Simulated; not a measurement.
# TmAl2, PBE +U: a self-consistent calculation at fixed positions

Program: an electronic-structure code (development build), plane waves with its own PAW datasets. The cell is a known structure type with other elements put in, then strained and with its atoms displaced. It was generated, and needn't be a real material.

## Input

Lengths are in Å, energies in eV and positions fractional. Keys for the starting density, mixing and convergence are left out.

```yaml
crystal:
  lattice:
    - [3.8709, -0.021572, 0.02582]
    - [-1.954132, 3.376511, -0.015045]
    - [0.025503, -0.002435, 3.784883]
  atoms:
    - { symbol: Tm, position: [0.99323, 0.004085, 0.006938], spin: 2.0 }
    - { symbol: Al, position: [0.336336, 0.629011, 0.498345] }
    - { symbol: Al, position: [0.658518, 0.337354, 0.500729] }
kpoints:
  mp_grid: { grid: [5, 5, 5], shift: [0.0, 0.5, 0.0] }
magnetization:
  spin_polarized: true
scf:
  occupations: { method: cold, width: 0.0147 }
hamiltonian:
  pseudopotentials: { kind: paw }
  xc: pbe
  hubbard:
    projectors: all-electron-ortho-atomic
    sites: [{ species: Tm, l: f, u_eff: 7.3 }]
basis:
  ecutwfc: 420
```

## Result

- Free energy: -13984.3656 eV per cell, -4661.4552 eV per atom (its zero depends on the PAW datasets)
- Energy extrapolated to zero smearing: -13984.3656 eV per cell
- Valence electrons: 29
- k-points at the start of the run: 63
- Spin: collinear
- Total spin moment of the cell: about 2.1 μB

Electrons near each atom are the smooth valence density's integral over a sphere (radii in Å: Tm 1.40, Al 1.40). The spheres may overlap, only waves up to 11 Å⁻¹ are summed, and the values aren't ionic charges. The spin moments are the program's own, from other spheres that don't overlap.

| Atom | Electrons | Spin moment, μB |
|---|---|---|
| Tm 1 | 20.99 | 2.04 |
| Al 2 | 2.86 | 0.00 |
| Al 3 | 2.84 | 0.00 |

Eigenvalues of the Hubbard occupation matrices (spin up; spin down):

- Tm 1 4f: 1.00 1.00 1.00 1.00 1.00 1.00 1.00; 0.00 0.01 1.00 1.00 1.00 1.00 1.00

Long-wave Fourier components of the smooth valence density, as its integral over the cell times exp(-iG·r), in electrons:

| h k l | d, Å | Re | Im |
|---|---|---|---|
| 0 0 1 | 3.785 | 15.3 | -0.78 |
| 1 -1 0 | 3.372 | 16.1 | 1.19 |
| 0 1 0 | 3.366 | 15.5 | -0.55 |
| 1 0 0 | 3.339 | 15.6 | 0.69 |
| 1 -1 1 | 2.533 | 14.0 | 0.33 |
| 1 0 1 | 2.518 | 14.0 | -0.01 |
| 0 1 -1 | 2.516 | 14.1 | 0.28 |
| 0 1 1 | 2.514 | 14.0 | -0.91 |
| 1 -1 -1 | 2.502 | 13.8 | 1.51 |
| 1 0 -1 | 2.490 | 13.8 | 1.18 |
| 1 -2 0 | 1.951 | 10.7 | 1.11 |
| 2 -1 0 | 1.935 | 10.5 | 1.24 |
| 1 1 0 | 1.932 | 10.7 | 0.14 |
| 0 0 2 | 1.892 | 10.5 | -0.93 |

This state isn't known to be the ground state. An open f shell has many self-consistent states, and a run often ends in a higher one.
